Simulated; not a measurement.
# C2Cl2O4Pb2F, PBE: a self-consistent calculation at fixed positions

Program: an electronic-structure code (development build), plane waves with its own PAW datasets. The cell is a crystal's, with a point defect. It was generated, and needn't be a real material.

## Input

Lengths are in Å, energies in eV and positions fractional. Keys for the starting density, mixing and convergence are left out.

```yaml
crystal:
  lattice:
    - [3.145893, 2.978739, 0.02079]
    - [3.171845, -3.004998, 0.030797]
    - [0.83211, 0.012192, -9.756714]
  atoms:
    - { symbol: C, position: [0.63841, 0.34723, 0.495057] }
    - { symbol: C, position: [0.367084, 0.668207, 0.49458] }
    - { symbol: Cl, position: [0.288112, 0.246618, 0.89089] }
    - { symbol: Cl, position: [0.723661, 0.718329, 0.115607] }
    - { symbol: O, position: [0.775569, 0.35729, 0.621165] }
    - { symbol: O, position: [0.677744, 0.229763, 0.386647] }
    - { symbol: O, position: [0.176536, 0.686672, 0.395649] }
    - { symbol: O, position: [0.337206, 0.831189, 0.620247] }
    - { symbol: Pb, position: [0.814533, 0.76252, 0.789079] }
    - { symbol: Pb, position: [0.221983, 0.244888, 0.215057] }
    - { symbol: F, position: [0.779889, 0.661308, 0.361815] }
kpoints:
  mp_grid: { grid: [4, 4, 2], shift: [0.5, 0.5, 0.5] }
magnetization:
  spin_polarized: false
scf:
  occupations: { method: fermi_dirac }
  lower_state_search: "off"
hamiltonian:
  pseudopotentials: { kind: paw }
  xc: pbe
basis:
  ecutwfc: 420
```

## Result

- Free energy: -29546.2233 eV per cell, -2686.0203 eV per atom (its zero depends on the PAW datasets)
- Energy extrapolated to zero smearing: -29546.1597 eV per cell
- Valence electrons: 81
- k-points at the start of the run: 16
- Spin: not polarised

Electrons near each atom are the smooth valence density's integral over a sphere (radii in Å: C 1.06, Cl 1.28, O 0.95, Pb 1.40, F 0.96). The spheres may overlap, only waves up to 11 Å⁻¹ are summed, and the values aren't ionic charges.

| Atom | Electrons |
|---|---|
| C 1 | 5.09 |
| C 2 | 4.55 |
| Cl 3 | 6.16 |
| Cl 4 | 6.17 |
| O 5 | 5.71 |
| O 6 | 6.01 |
| O 7 | 5.82 |
| O 8 | 5.64 |
| Pb 9 | 11.67 |
| Pb 10 | 11.66 |
| F 11 | 6.66 |

Long-wave Fourier components of the smooth valence density, as its integral over the cell times exp(-iG·r), in electrons:

| h k l | d, Å | Re | Im |
|---|---|---|---|
| 0 0 1 | 9.763 | -13.5 | -5.02 |
| 0 0 2 | 4.882 | -9.23 | 6.78 |
| 0 1 0 | 4.357 | -8.18 | 5.44 |
| 1 0 0 | 4.319 | -0.94 | 6.36 |
| 0 1 1 | 4.056 | -2.67 | 0.28 |
| 1 0 1 | 4.033 | -3.03 | -4.37 |
| 0 1 -1 | 3.906 | 14.6 | -7.54 |
| 1 0 -1 | 3.872 | 10.5 | -4.05 |
| 0 1 2 | 3.336 | -6.65 | -2.87 |
| 1 0 2 | 3.327 | -11.7 | 2.11 |
| 0 0 3 | 3.254 | -3.44 | -3.70 |
| 0 1 -2 | 3.172 | 0.40 | 2.21 |
| 1 0 -2 | 3.150 | -2.79 | -4.00 |
| 1 1 0 | 3.150 | -10.5 | -2.24 |

This state isn't known to be the ground state.
